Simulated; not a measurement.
# O8K4Bi4, a composed functional: a self-consistent calculation at fixed positions

Program: an electronic-structure code (development build), plane waves with its own PAW datasets. The cell is a known structure type with other elements put in, then strained and with its atoms displaced. It was generated, and needn't be a real material.

## Input

Lengths are in Å, energies in eV and positions fractional. Keys for the starting density, mixing and convergence are left out.

```yaml
crystal:
  lattice:
    - [7.544467, -0.114229, 0.055958]
    - [-0.119486, 7.970477, 0.113256]
    - [0.042192, 0.081637, 5.740524]
  atoms:
    - { symbol: O, position: [0.281571, 0.057168, 0.247398] }
    - { symbol: O, position: [0.713265, 0.948176, 0.73901] }
    - { symbol: O, position: [0.287361, 0.442595, 0.733422] }
    - { symbol: O, position: [0.706991, 0.560724, 0.24749] }
    - { symbol: K, position: [0.367556, 0.414647, 0.247602] }
    - { symbol: K, position: [0.627078, 0.589008, 0.759716] }
    - { symbol: K, position: [0.368859, 0.100366, 0.755076] }
    - { symbol: K, position: [0.632819, 0.898348, 0.255413] }
    - { symbol: O, position: [0.265449, 0.750061, 0.013949] }
    - { symbol: O, position: [0.740191, 0.24827, 0.501479] }
    - { symbol: O, position: [0.729664, 0.248138, 0.006321] }
    - { symbol: O, position: [0.256653, 0.741975, 0.50525] }
    - { symbol: Bi, position: [0.145597, 0.871776, 0.246358] }
    - { symbol: Bi, position: [0.856338, 0.131611, 0.743308] }
    - { symbol: Bi, position: [0.141107, 0.626886, 0.739453] }
    - { symbol: Bi, position: [0.854547, 0.374054, 0.264755] }
kpoints:
  mp_grid: { grid: [3, 3, 3], shift: [0.5, 0.5, 0.0] }
magnetization:
  spin_polarized: false
scf:
  occupations: { method: fermi_dirac }
  lower_state_search: "off"
hamiltonian:
  pseudopotentials: { kind: paw }
  xc: { exchange: r2scan, correlation: pbesol }
basis:
  ecutwfc: 500
```

## Result

- Free energy: -60443.6266 eV per cell, -3777.7267 eV per atom (its zero depends on the PAW datasets)
- Energy extrapolated to zero smearing: -60443.6266 eV per cell
- Valence electrons: 144
- k-points at the start of the run: 14
- Spin: not polarised

Electrons near each atom are the smooth valence density's integral over a sphere (radii in Å: O 0.95, K 1.40, Bi 1.40). The spheres may overlap, only waves up to 11 Å⁻¹ are summed, and the values aren't ionic charges.

| Atom | Electrons |
|---|---|
| O 1 | 5.86 |
| O 2 | 5.84 |
| O 3 | 5.78 |
| O 4 | 5.76 |
| K 5 | 7.83 |
| K 6 | 7.83 |
| K 7 | 7.82 |
| K 8 | 7.82 |
| O 9 | 5.84 |
| O 10 | 5.99 |
| O 11 | 5.78 |
| O 12 | 5.97 |
| Bi 13 | 13.80 |
| Bi 14 | 13.73 |
| Bi 15 | 13.69 |
| Bi 16 | 13.58 |

Long-wave Fourier components of the smooth valence density, as the integral over the cell of the density times exp(-iG·r), in electrons:

| h k l | d, Å | Re | Im |
|---|---|---|---|
| 0 1 0 | 7.965 | -1.28 | 0.00 |
| 1 0 0 | 7.541 | 3.55 | -0.12 |
| 0 0 1 | 5.738 | -2.33 | -0.55 |
| 1 -1 0 | 5.561 | -29.1 | 0.38 |
| 1 1 0 | 5.395 | 30.0 | 0.39 |
| 0 1 1 | 4.721 | 2.90 | 0.69 |
| 1 0 1 | 4.601 | -2.28 | -0.46 |
| 0 1 -1 | 4.594 | -0.75 | 0.68 |
| 1 0 -1 | 4.533 | -1.73 | -0.90 |
| 1 -1 -1 | 4.011 | 27.0 | -2.03 |
| 1 1 1 | 3.992 | -26.6 | -2.00 |
| 0 2 0 | 3.983 | 2.78 | -1.28 |
| 1 -1 1 | 3.976 | -23.5 | -2.70 |
| 1 1 -1 | 3.872 | 25.9 | -0.71 |

This state isn't known to be the ground state.
